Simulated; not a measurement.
# Li4Ge2Zr, LDA: a self-consistent calculation at fixed positions

Program: an electronic-structure code (development build), plane waves with its own PAW datasets. The cell is strained, with displaced atoms. It was generated, and needn't be a real material.

## Input

Lengths are in Å, energies in eV and positions fractional. Keys for the starting density, mixing and convergence are left out.

```yaml
crystal:
  lattice:
    - [4.790905, -0.030791, 0.002488]
    - [-2.422118, 4.219759, -0.020978]
    - [-2.401146, 1.387598, 6.232476]
  atoms:
    - { symbol: Li, position: [0.836604, 0.227803, 0.382979] }
    - { symbol: Li, position: [0.208614, 0.793539, 0.635236] }
    - { symbol: Li, position: [0.926752, 0.052718, 0.767688] }
    - { symbol: Li, position: [0.072176, 0.967011, 0.202848] }
    - { symbol: Ge, position: [0.619279, 0.354051, 0.912366] }
    - { symbol: Ge, position: [0.327125, 0.601238, 0.109746] }
    - { symbol: Zr, position: [0.545957, 0.576462, 0.534968] }
kpoints:
  mp_grid: { grid: [5, 5, 3], shift: [0.0, 0.0, 0.5] }
magnetization:
  spin_polarized: false
scf:
  occupations: { method: fermi_dirac }
  lower_state_search: "off"
hamiltonian:
  pseudopotentials: { kind: paw }
  xc: lda
basis:
  ecutwfc: 420
```

## Result

- Free energy: -13314.2121 eV per cell, -1902.0303 eV per atom (its zero depends on the PAW datasets)
- Energy extrapolated to zero smearing: -13314.1253 eV per cell
- Valence electrons: 52
- k-points at the start of the run: 38
- Spin: not polarised

Electrons near each atom are the smooth valence density's integral over a sphere (radii in Å: Li 1.40, Ge 1.40, Zr 1.40). The spheres may overlap, only waves up to 11 Å⁻¹ are summed, and the values aren't ionic charges.

| Atom | Electrons |
|---|---|
| Li 1 | 2.78 |
| Li 2 | 2.81 |
| Li 3 | 2.75 |
| Li 4 | 2.64 |
| Ge 5 | 12.94 |
| Ge 6 | 12.75 |
| Zr 7 | 10.20 |

Long-wave Fourier components of the smooth valence density, as its integral over the cell times exp(-iG·r), in electrons:

| h k l | d, Å | Re | Im |
|---|---|---|---|
| 0 0 1 | 6.240 | 8.14 | 1.08 |
| 0 1 0 | 4.110 | -17.9 | 1.05 |
| 1 -1 -1 | 4.080 | -18.2 | -4.80 |
| 1 0 0 | 4.039 | -15.4 | -0.27 |
| 1 -1 0 | 3.829 | 4.37 | 1.80 |
| 0 1 1 | 3.822 | 0.31 | -4.58 |
| 1 0 -1 | 3.791 | 5.37 | -0.52 |
| 0 1 -1 | 3.142 | -11.4 | -5.63 |
| 0 0 2 | 3.120 | 8.25 | -4.11 |
| 1 -1 -2 | 3.111 | -13.6 | 0.72 |
| 1 0 1 | 3.095 | -13.1 | -5.23 |
| 1 -1 1 | 2.798 | 5.12 | -0.90 |
| 0 1 2 | 2.783 | 5.39 | 3.24 |
| 1 0 -2 | 2.782 | 5.43 | 2.58 |

This state isn't known to be the ground state.
